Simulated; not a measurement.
# CuCrS2, a composed functional: a self-consistent calculation at fixed positions

Program: an electronic-structure code (development build), plane waves with its own PAW datasets. The cell is strained, with displaced atoms. It was generated, and needn't be a real material.

## Input

Lengths are in Å, energies in eV and positions fractional. Keys for the starting density, mixing and convergence are left out.

```yaml
crystal:
  lattice:
    - [1.754397, 3.032643, 0.001621]
    - [-1.743365, 3.026274, -0.00399]
    - [0.00635, -2.022083, 6.266883]
  atoms:
    - { symbol: Cu, position: [0.173443, 0.095586, 0.435095], spin: 1.0 }
    - { symbol: Cr, position: [0.962488, 0.015578, 0.00458], spin: -3.0 }
    - { symbol: S, position: [0.305137, 0.371383, 0.820715] }
    - { symbol: S, position: [0.737961, 0.788302, 0.176261] }
kpoints:
  mp_grid: { grid: [6, 6, 3], shift: [0, 0, 0] }
magnetization:
  spin_polarized: true
scf:
  occupations: { method: gaussian, width: 0.0651 }
hamiltonian:
  pseudopotentials: { kind: paw }
  xc: { exchange: pbesol, correlation: pbesol, exx: { coeff: 0.288 } }
basis:
  ecutwfc: 420
```

## Result

- Free energy: -11741.5202 eV per cell, -2935.3801 eV per atom (its zero depends on the PAW datasets)
- Energy extrapolated to zero smearing: -11741.5202 eV per cell
- Valence electrons: 45
- k-points at the start of the run: 56
- Spin: collinear
- Total spin moment of the cell: about -3.0 μB

Electrons near each atom are the smooth valence density's integral over a sphere (radii in Å: Cu 1.40, Cr 1.40, S 1.32). The spheres may overlap, only waves up to 11 Å⁻¹ are summed, and the values aren't ionic charges. The spin moments are the program's own, from other spheres that don't overlap.

| Atom | Electrons | Spin moment, μB |
|---|---|---|
| Cu 1 | 18.30 | -0.02 |
| Cr 2 | 14.14 | -2.41 |
| S 3 | 5.63 | 0.03 |
| S 4 | 5.75 | 0.02 |

Long-wave Fourier components of the smooth valence density, as the integral over the cell of the density times exp(-iG·r), in electrons:

| h k l | d, Å | Re | Im |
|---|---|---|---|
| 0 0 1 | 6.266 | 0.63 | -7.29 |
| 0 0 2 | 3.133 | 16.3 | 10.2 |
| 1 0 0 | 2.996 | 14.8 | -10.6 |
| 1 1 -1 | 2.991 | 16.6 | 14.1 |
| 0 1 0 | 2.985 | 20.2 | -8.52 |
| 1 0 -1 | 2.885 | 3.00 | 17.5 |
| 1 1 0 | 2.883 | 3.81 | -10.3 |
| 0 1 -1 | 2.882 | -2.78 | 13.9 |
| 1 0 1 | 2.552 | 0.58 | 9.83 |
| 1 1 -2 | 2.547 | -0.04 | -8.39 |
| 0 1 1 | 2.540 | -2.55 | 0.18 |
| 0 1 -2 | 2.360 | 8.16 | -12.1 |
| 1 0 -2 | 2.358 | 1.23 | -9.56 |
| 1 1 1 | 2.358 | 2.08 | 14.8 |

This state isn't known to be the ground state. A hybrid can settle in a wrong state on a partly filled d or f shell, so these values are doubtful.
